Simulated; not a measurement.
# OBr6LiRb2B, PBE: a self-consistent calculation at fixed positions

Program: an electronic-structure code (development build), plane waves with its own PAW datasets. The cell is a crystal's, with a point defect. It was generated, and needn't be a real material.

## Input

Lengths are in Å, energies in eV and positions fractional. Keys for the starting density, mixing and convergence are left out.

```yaml
crystal:
  lattice:
    - [-0.022015, 7.627335, 0.10573]
    - [7.738917, -0.022015, -0.041272]
    - [3.888021, 3.726909, -5.471099]
  atoms:
    - { symbol: O, position: [0.004361, 0.995573, 0.996464] }
    - { symbol: Br, position: [0.248329, 0.251886, 0.494828] }
    - { symbol: Br, position: [0.73742, 0.752032, 0.506036] }
    - { symbol: Li, position: [0.501149, 0.510323, 0.001165] }
    - { symbol: Br, position: [0.256716, 0.260698, 0.986418] }
    - { symbol: Br, position: [0.24793, 0.759275, 0.986872] }
    - { symbol: Br, position: [0.762801, 0.74152, 0.009649] }
    - { symbol: Br, position: [0.747656, 0.241587, 0.002103] }
    - { symbol: Rb, position: [0.747143, 0.256521, 0.491523] }
    - { symbol: Rb, position: [0.261729, 0.757468, 0.481522] }
    - { symbol: B, position: [0.980625, 0.673778, 0.324381] }
kpoints:
  mp_grid: { grid: [3, 3, 3], shift: [0.0, 0.5, 0.5] }
magnetization:
  spin_polarized: false
scf:
  occupations: { method: fermi_dirac }
  lower_state_search: "off"
hamiltonian:
  pseudopotentials: { kind: paw }
  xc: pbe
basis:
  ecutwfc: 420
```

## Result

- Free energy: -24162.8937 eV per cell, -2196.6267 eV per atom (its zero depends on the PAW datasets)
- Energy extrapolated to zero smearing: -24162.7310 eV per cell
- Valence electrons: 72
- k-points at the start of the run: 14
- Spin: not polarised

Electrons near each atom are the smooth valence density's integral over a sphere (radii in Å: O 0.95, Br 1.40, Li 1.40, Rb 1.40, B 1.15). The spheres may overlap, only waves up to 11 Å⁻¹ are summed, and the values aren't ionic charges.

| Atom | Electrons |
|---|---|
| O 1 | 5.21 |
| Br 2 | 5.95 |
| Br 3 | 6.08 |
| Li 4 | 2.56 |
| Br 5 | 5.95 |
| Br 6 | 6.02 |
| Br 7 | 5.95 |
| Br 8 | 5.93 |
| Rb 9 | 7.44 |
| Rb 10 | 7.43 |
| B 11 | 2.32 |

Long-wave Fourier components of the smooth valence density, as its integral over the cell times exp(-iG·r), in electrons:

| h k l | d, Å | Re | Im |
|---|---|---|---|
| 0 1 1 | 6.362 | 5.79 | 0.53 |
| 1 0 0 | 6.350 | 4.68 | 0.09 |
| 0 1 0 | 6.298 | 1.95 | 1.91 |
| 1 0 1 | 6.188 | 4.06 | -1.79 |
| 0 0 1 | 5.502 | 4.30 | -2.53 |
| 1 -1 0 | 5.446 | 4.45 | -2.61 |
| 1 1 1 | 5.417 | 7.09 | 1.49 |
| 1 -1 -1 | 3.924 | 11.1 | -1.70 |
| 1 1 0 | 3.884 | 8.45 | 0.89 |
| 0 2 1 | 3.869 | 8.65 | 1.09 |
| 1 1 2 | 3.837 | 8.81 | 0.23 |
| 1 -1 1 | 3.819 | 8.56 | 1.11 |
| 2 0 1 | 3.812 | 9.10 | -0.45 |
| 1 0 -1 | 3.341 | 2.40 | 0.91 |

This state isn't known to be the ground state.
